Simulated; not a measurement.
# ThS, r2SCANh: a self-consistent calculation at fixed positions

Program: an electronic-structure code (development build), plane waves with its own PAW datasets. The cell is a known structure type with other elements put in, at an estimated volume. It was generated, and needn't be a real material.

## Input

Lengths are in Å, energies in eV and positions fractional. Keys for the starting density, mixing and convergence are left out.

```yaml
crystal:
  lattice:
    - [0.0, 2.849094, 2.849094]
    - [2.849094, 0.0, 2.849094]
    - [2.849094, 2.849094, 0.0]
  atoms:
    - { symbol: Th, position: [0.5, 0.5, 0.5] }
    - { symbol: S, position: [0.0, 0.0, 0.0] }
kpoints:
  mp_grid: { grid: [3, 3, 3], shift: [0, 0, 0] }
magnetization:
  spin_polarized: false
scf:
  occupations: { method: fermi_dirac }
hamiltonian:
  pseudopotentials: { kind: paw }
  xc: r2scanh
basis:
  ecutwfc: 500
```

## Result

The hybrid ran on the mesh above. Its free energy and density were then corrected to a 6×6×6 mesh, by adding the change that an r2SCAN run showed between the two meshes.

- Free energy: -14152.9504 eV per cell, -7076.4752 eV per atom (its zero depends on the PAW datasets)
- Valence electrons: 18
- k-points at the start of the run: 4
- Spin: not polarised

Electrons near each atom are the smooth valence density's integral over a sphere (radii in Å: Th 1.40, S 1.32). The spheres may overlap, only waves up to 11 Å⁻¹ are summed, and the values aren't ionic charges.

| Atom | Electrons |
|---|---|
| Th 1 | 8.58 |
| S 2 | 5.63 |

Long-wave Fourier components of the smooth valence density, as its integral over the cell times exp(-iG·r), in electrons:

| h k l | d, Å | Re | Im |
|---|---|---|---|
| 0 0 1 | 3.290 | -1.46 | 0.00 |
| 0 1 0 | 3.290 | -1.46 | 0.00 |
| 1 0 0 | 3.290 | -1.46 | 0.00 |
| 1 1 1 | 3.290 | -1.46 | 0.00 |
| 0 1 1 | 2.849 | 5.75 | 0.00 |
| 1 0 1 | 2.849 | 5.75 | 0.00 |
| 1 1 0 | 2.849 | 5.75 | 0.00 |
| 1 -1 0 | 2.015 | 1.92 | 0.00 |
| 0 1 -1 | 2.015 | 1.92 | 0.00 |
| 1 0 -1 | 2.015 | 1.92 | 0.00 |
| 1 1 2 | 2.015 | 1.92 | 0.00 |
| 1 2 1 | 2.015 | 1.92 | 0.00 |
| 2 1 1 | 2.015 | 1.92 | 0.00 |
| 1 -1 1 | 1.718 | -0.06 | 0.00 |

This state isn't known to be the ground state.
